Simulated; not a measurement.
# CsCd3Sn, PBE: a self-consistent calculation at fixed positions

Program: an electronic-structure code (development build), plane waves with its own PAW datasets. The cell is a known structure type with other elements put in, at an estimated volume. It was generated, and needn't be a real material.

## Input

Lengths are in Å, energies in eV and positions fractional. Keys for the starting density, mixing and convergence are left out.

```yaml
crystal:
  lattice:
    - [5.59448, 0.0, 0.0]
    - [0.0, 5.59448, 0.0]
    - [0.0, 0.0, 5.59448]
  atoms:
    - { symbol: Cs, position: [0.0, 0.0, 0.0] }
    - { symbol: Cd, position: [0.0, 0.5, 0.5] }
    - { symbol: Cd, position: [0.5, 0.0, 0.5] }
    - { symbol: Cd, position: [0.5, 0.5, 0.0] }
    - { symbol: Sn, position: [0.5, 0.5, 0.5] }
kpoints:
  mp_grid: { grid: [3, 3, 3], shift: [0.0, 0.0, 0.0] }
magnetization:
  spin_polarized: false
scf:
  occupations: { method: fermi_dirac }
  lower_state_search: "off"
hamiltonian:
  pseudopotentials: { kind: paw }
  xc: pbe
basis:
  ecutwfc: 420
```

## Result

- Free energy: -36458.2204 eV per cell, -7291.6441 eV per atom (its zero depends on the PAW datasets)
- Energy extrapolated to zero smearing: -36458.1732 eV per cell
- Valence electrons: 83
- k-points at the start of the run: 4
- Spin: not polarised

Electrons near each atom are the smooth valence density's integral over a sphere (radii in Å: Cs 1.40, Cd 1.40, Sn 1.40). The spheres may overlap, only waves up to 11 Å⁻¹ are summed, and the values aren't ionic charges.

| Atom | Electrons |
|---|---|
| Cs 1 | 6.68 |
| Cd 2 | 18.74 |
| Cd 3 | 18.74 |
| Cd 4 | 18.74 |
| Sn 5 | 12.38 |

Long-wave Fourier components of the smooth valence density, as its integral over the cell times exp(-iG·r), in electrons:

| h k l | d, Å | Re | Im |
|---|---|---|---|
| 0 0 1 | 5.595 | -23.1 | 0.00 |
| 0 1 0 | 5.595 | -23.1 | 0.00 |
| 1 0 0 | 5.595 | -23.1 | 0.00 |
| 0 1 1 | 3.956 | -1.09 | 0.00 |
| 0 1 -1 | 3.956 | -1.09 | 0.00 |
| 1 0 1 | 3.956 | -1.09 | 0.00 |
| 1 0 -1 | 3.956 | -1.09 | 0.00 |
| 1 1 0 | 3.956 | -1.09 | 0.00 |
| 1 -1 0 | 3.956 | -1.09 | 0.00 |
| 1 1 1 | 3.230 | 37.1 | 0.00 |
| 1 1 -1 | 3.230 | 37.1 | 0.00 |
| 1 -1 1 | 3.230 | 37.1 | 0.00 |
| 1 -1 -1 | 3.230 | 37.1 | 0.00 |
| 0 0 2 | 2.797 | 48.6 | 0.00 |

This state isn't known to be the ground state.
